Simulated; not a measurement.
# Sr2Al4, r2SCAN: a self-consistent calculation at fixed positions

Program: an electronic-structure code (development build), plane waves with its own PAW datasets. The cell is a known structure type with other elements put in, at an estimated volume. It was generated, and needn't be a real material.

## Input

Lengths are in Å, energies in eV and positions fractional. Keys for the starting density, mixing and convergence are left out.

```yaml
crystal:
  lattice:
    - [0.0, 4.131988, 4.131988]
    - [4.131988, 0.0, 4.131988]
    - [4.131988, 4.131988, 0.0]
  atoms:
    - { symbol: Sr, position: [0.125, 0.125, 0.125] }
    - { symbol: Sr, position: [0.875, 0.875, 0.875] }
    - { symbol: Al, position: [0.5, 0.5, 0.5] }
    - { symbol: Al, position: [0.0, 0.5, 0.5] }
    - { symbol: Al, position: [0.5, 0.5, 0.0] }
    - { symbol: Al, position: [0.5, 0.0, 0.5] }
kpoints:
  mp_grid: { grid: [4, 4, 4], shift: [0.0, 0.0, 0.0] }
magnetization:
  spin_polarized: false
scf:
  occupations: { method: fermi_dirac }
  lower_state_search: "off"
hamiltonian:
  pseudopotentials: { kind: paw }
  xc: r2scan
basis:
  ecutwfc: 500
```

## Result

- Free energy: -9273.6930 eV per cell, -1545.6155 eV per atom (its zero depends on the PAW datasets)
- Energy extrapolated to zero smearing: -9273.6381 eV per cell
- Valence electrons: 32
- k-points at the start of the run: 8
- Spin: not polarised

Electrons near each atom are the smooth valence density's integral over a sphere (radii in Å: Sr 1.40, Al 1.40). The spheres may overlap, only waves up to 11 Å⁻¹ are summed, and the values aren't ionic charges.

| Atom | Electrons |
|---|---|
| Sr 1 | 8.11 |
| Sr 2 | 8.11 |
| Al 3 | 1.96 |
| Al 4 | 1.96 |
| Al 5 | 1.96 |
| Al 6 | 1.96 |

Long-wave Fourier components of the smooth valence density, as its integral over the cell times exp(-iG·r), in electrons:

| h k l | d, Å | Re | Im |
|---|---|---|---|
| 0 0 1 | 4.771 | 6.61 | 0.00 |
| 0 1 0 | 4.771 | 6.61 | 0.00 |
| 1 0 0 | 4.771 | 6.61 | 0.00 |
| 1 1 1 | 4.771 | -6.61 | 0.00 |
| 0 1 -1 | 2.922 | 8.85 | 0.00 |
| 1 0 -1 | 2.922 | 8.85 | 0.00 |
| 1 1 2 | 2.922 | -8.85 | 0.00 |
| 1 2 1 | 2.922 | -8.85 | 0.00 |
| 1 -1 0 | 2.922 | 8.85 | 0.00 |
| 2 1 1 | 2.922 | -8.85 | 0.00 |
| 0 1 2 | 2.492 | -5.31 | 0.00 |
| 0 2 1 | 2.492 | -5.31 | 0.00 |
| 1 0 2 | 2.492 | -5.31 | 0.00 |
| 1 1 -1 | 2.492 | 5.31 | 0.00 |

This state isn't known to be the ground state.
